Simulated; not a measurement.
# AuSc2O4, PBE: a self-consistent calculation at fixed positions

Program: an electronic-structure code (development build), plane waves with its own PAW datasets. The cell is a crystal's, with a point defect. It was generated, and needn't be a real material.

## Input

Lengths are in Å, energies in eV and positions fractional. Keys for the starting density, mixing and convergence are left out.

```yaml
crystal:
  lattice:
    - [1.569277, 2.670791, -0.017338]
    - [-1.700983, 2.746832, -0.008295]
    - [-0.034474, -0.056417, 11.849488]
  atoms:
    - { symbol: Au, position: [0.667149, 0.673148, 0.751721] }
    - { symbol: Sc, position: [0.003626, 0.006036, 0.993336] }
    - { symbol: Sc, position: [0.039526, 0.002398, 0.505395] }
    - { symbol: O, position: [0.324045, 0.369358, 0.073966] }
    - { symbol: O, position: [0.61905, 0.661992, 0.591937] }
    - { symbol: O, position: [0.337215, 0.317192, 0.429374] }
    - { symbol: O, position: [0.628874, 0.669014, 0.92296] }
kpoints:
  mp_grid: { grid: [7, 6, 2], shift: [0.5, 0.5, 0.5] }
magnetization:
  spin_polarized: false
scf:
  occupations: { method: fermi_dirac }
  lower_state_search: "off"
hamiltonian:
  pseudopotentials: { kind: paw }
  xc: pbe
basis:
  ecutwfc: 420
```

## Result

- Free energy: -19695.9153 eV per cell, -2813.7022 eV per atom (its zero depends on the PAW datasets)
- Energy extrapolated to zero smearing: -19695.8247 eV per cell
- Valence electrons: 65
- k-points at the start of the run: 42
- Spin: not polarised

Electrons near each atom are the smooth valence density's integral over a sphere (radii in Å: Au 1.40, Sc 1.40, O 0.95). The spheres may overlap, only waves up to 11 Å⁻¹ are summed, and the values aren't ionic charges.

| Atom | Electrons |
|---|---|
| Au 1 | 18.06 |
| Sc 2 | 10.41 |
| Sc 3 | 10.46 |
| O 4 | 5.63 |
| O 5 | 5.83 |
| O 6 | 5.68 |
| O 7 | 5.81 |

Long-wave Fourier components of the smooth valence density, as its integral over the cell times exp(-iG·r), in electrons:

| h k l | d, Å | Re | Im |
|---|---|---|---|
| 0 0 1 | 11.849 | 0.41 | 19.8 |
| 0 0 2 | 5.925 | 14.1 | -0.15 |
| 0 0 3 | 3.950 | 0.62 | -12.3 |
| 0 0 4 | 2.962 | 17.5 | 0.64 |
| 0 1 0 | 2.858 | -2.23 | 9.79 |
| 0 1 1 | 2.779 | -17.4 | -3.68 |
| 0 1 -1 | 2.778 | 15.3 | 5.65 |
| 1 0 0 | 2.740 | -3.95 | 6.16 |
| 1 1 0 | 2.707 | -0.24 | -11.4 |
| 1 0 -1 | 2.676 | 15.4 | 7.52 |
| 1 0 1 | 2.664 | -14.5 | -4.35 |
| 1 1 -1 | 2.644 | -15.3 | 5.73 |
| 1 1 1 | 2.633 | 16.4 | -3.11 |
| 0 1 2 | 2.574 | 11.5 | -8.65 |

This state isn't known to be the ground state.
